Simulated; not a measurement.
# S8Y4K2Cu2, PBE: a self-consistent calculation at fixed positions

Program: an electronic-structure code (development build), plane waves with its own PAW datasets. The cell matches entry 1533259 of the Crystallography Open Database, at 1.048 times its volume per atom.

## Input

Lengths are in Å, energies in eV and positions fractional. Keys for the starting density, mixing and convergence are left out.

```yaml
crystal:
  lattice:
    - [4.009227, 0.0, 0.0]
    - [2.004614, -6.776838, 0.0]
    - [0.0, 0.0, -13.881727]
  atoms:
    - { symbol: S, position: [0.26425, 0.4715, 0.38935] }
    - { symbol: S, position: [0.73575, 0.5285, 0.88935] }
    - { symbol: S, position: [0.73575, 0.5285, 0.61065] }
    - { symbol: S, position: [0.26425, 0.4715, 0.11065] }
    - { symbol: "Y", position: [0.36578, 0.26844, 0.93685] }
    - { symbol: "Y", position: [0.63422, 0.73156, 0.43685] }
    - { symbol: "Y", position: [0.63422, 0.73156, 0.06315] }
    - { symbol: "Y", position: [0.36578, 0.26844, 0.56315] }
    - { symbol: S, position: [0.0, 0.0, 0.0] }
    - { symbol: S, position: [0.0, 0.0, 0.5] }
    - { symbol: K, position: [0.11015, 0.7797, 0.75] }
    - { symbol: K, position: [0.88985, 0.2203, 0.25] }
    - { symbol: S, position: [0.43252, 0.13496, 0.75] }
    - { symbol: S, position: [0.56748, 0.86504, 0.25] }
    - { symbol: Cu, position: [0.83744, 0.32512, 0.75] }
    - { symbol: Cu, position: [0.16256, 0.67488, 0.25] }
kpoints:
  mp_grid: { grid: [5, 3, 2], shift: [0.0, 0.0, 0.0] }
magnetization:
  spin_polarized: false
scf:
  occupations: { method: fermi_dirac }
  lower_state_search: "off"
hamiltonian:
  pseudopotentials: { kind: paw }
  xc: pbe
basis:
  ecutwfc: 420
```

## Result

- Free energy: -38964.0235 eV per cell, -2435.2515 eV per atom (its zero depends on the PAW datasets)
- Energy extrapolated to zero smearing: -38964.0225 eV per cell
- Valence electrons: 148
- k-points at the start of the run: 16
- Spin: not polarised

Electrons near each atom are the smooth valence density's integral over a sphere (radii in Å: S 1.32, Y 1.40, K 1.40, Cu 1.40). The spheres may overlap, only waves up to 11 Å⁻¹ are summed, and the values aren't ionic charges.

| Atom | Electrons |
|---|---|
| S 1 | 5.43 |
| S 2 | 5.43 |
| S 3 | 5.43 |
| S 4 | 5.43 |
| Y 5 | 8.79 |
| Y 6 | 8.79 |
| Y 7 | 8.79 |
| Y 8 | 8.79 |
| S 9 | 5.35 |
| S 10 | 5.35 |
| K 11 | 7.85 |
| K 12 | 7.85 |
| S 13 | 5.42 |
| S 14 | 5.42 |
| Cu 15 | 18.62 |
| Cu 16 | 18.62 |

Long-wave Fourier components of the smooth valence density, as its integral over the cell times exp(-iG·r), in electrons:

| h k l | d, Å | Re | Im |
|---|---|---|---|
| 0 0 2 | 6.941 | -22.0 | 0.00 |
| 0 1 0 | 6.777 | -20.8 | 0.00 |
| 0 1 1 | 6.090 | 35.3 | 0.00 |
| 0 1 -1 | 6.090 | -35.3 | 0.00 |
| 0 1 2 | 4.849 | 10.1 | 0.00 |
| 0 1 -2 | 4.849 | 10.1 | 0.00 |
| 1 0 0 | 3.845 | 7.96 | 0.00 |
| 1 1 0 | 3.845 | 7.96 | 0.00 |
| 0 1 3 | 3.821 | -0.10 | 0.00 |
| 0 1 -3 | 3.821 | 0.10 | 0.00 |
| 1 0 1 | 3.705 | -18.1 | 0.00 |
| 1 0 -1 | 3.705 | 18.1 | 0.00 |
| 1 1 1 | 3.705 | 18.1 | 0.00 |
| 1 1 -1 | 3.705 | -18.1 | 0.00 |

This state isn't known to be the ground state.
